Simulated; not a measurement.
# NaO2Rh, a composed functional: a self-consistent calculation at fixed positions

Program: an electronic-structure code (development build), plane waves with its own PAW datasets. The cell is strained, with displaced atoms. It was generated, and needn't be a real material.

## Input

Lengths are in Å, energies in eV and positions fractional. Keys for the starting density, mixing and convergence are left out.

```yaml
crystal:
  lattice:
    - [3.204034, 0.05817, -0.018717]
    - [-1.55164, 2.664225, 0.008274]
    - [-0.064864, -1.79763, 5.213995]
  atoms:
    - { symbol: Na, position: [0.982662, 0.977761, 0.997239] }
    - { symbol: O, position: [0.205605, 0.451041, 0.705183] }
    - { symbol: O, position: [0.76959, 0.533497, 0.298986] }
    - { symbol: Rh, position: [0.470426, 0.96235, 0.498538], spin: 1.0 }
kpoints:
  mp_grid: { grid: [4, 4, 2], shift: [0, 0, 0] }
magnetization:
  spin_polarized: true
scf:
  occupations: { method: methfessel_paxton, width: 0.28 }
hamiltonian:
  pseudopotentials: { kind: paw }
  xc:
    exchange: pbe
    correlation: pbe
    exx: { coeff: 0.279, omega: 0.278 }
basis:
  ecutwfc: 420
```

## Result

The hybrid ran on the mesh above. Its free energy and density were then corrected to a 7×7×4 mesh, by adding the change that a PBE run showed between the two meshes.

- Free energy: -9025.7947 eV per cell, -2256.4487 eV per atom (its zero depends on the PAW datasets)
- Valence electrons: 38
- k-points at the start of the run: 20
- Spin: collinear, with every site's spin moment under 0.01 μB

Electrons near each atom are the smooth valence density's integral over a sphere (radii in Å: Na 1.40, O 0.95, Rh 1.40). The spheres may overlap, only waves up to 11 Å⁻¹ are summed, and the values aren't ionic charges.

| Atom | Electrons |
|---|---|
| Na 1 | 8.46 |
| O 2 | 5.68 |
| O 3 | 5.69 |
| Rh 4 | 16.37 |

Long-wave Fourier components of the smooth valence density, as the integral over the cell of the density times exp(-iG·r), in electrons:

| h k l | d, Å | Re | Im |
|---|---|---|---|
| 0 0 1 | 5.213 | -9.54 | 0.05 |
| 1 0 0 | 2.749 | -1.61 | -0.98 |
| 1 -1 0 | 2.673 | -2.75 | 0.30 |
| 0 1 -1 | 2.653 | -2.70 | -1.34 |
| 1 0 -1 | 2.643 | 7.49 | 1.51 |
| 0 0 2 | 2.607 | 8.78 | 0.56 |
| 1 -1 1 | 2.552 | 7.61 | -0.59 |
| 0 1 0 | 2.545 | 7.33 | 2.64 |
| 1 0 1 | 2.264 | 19.7 | 2.67 |
| 1 -1 -1 | 2.237 | 20.1 | -0.47 |
| 0 1 -2 | 2.218 | 19.7 | 2.76 |
| 1 0 -2 | 2.096 | 0.73 | -0.55 |
| 0 1 1 | 2.040 | 1.84 | -0.72 |
| 1 -1 2 | 2.038 | 1.58 | 0.26 |

This state isn't known to be the ground state.
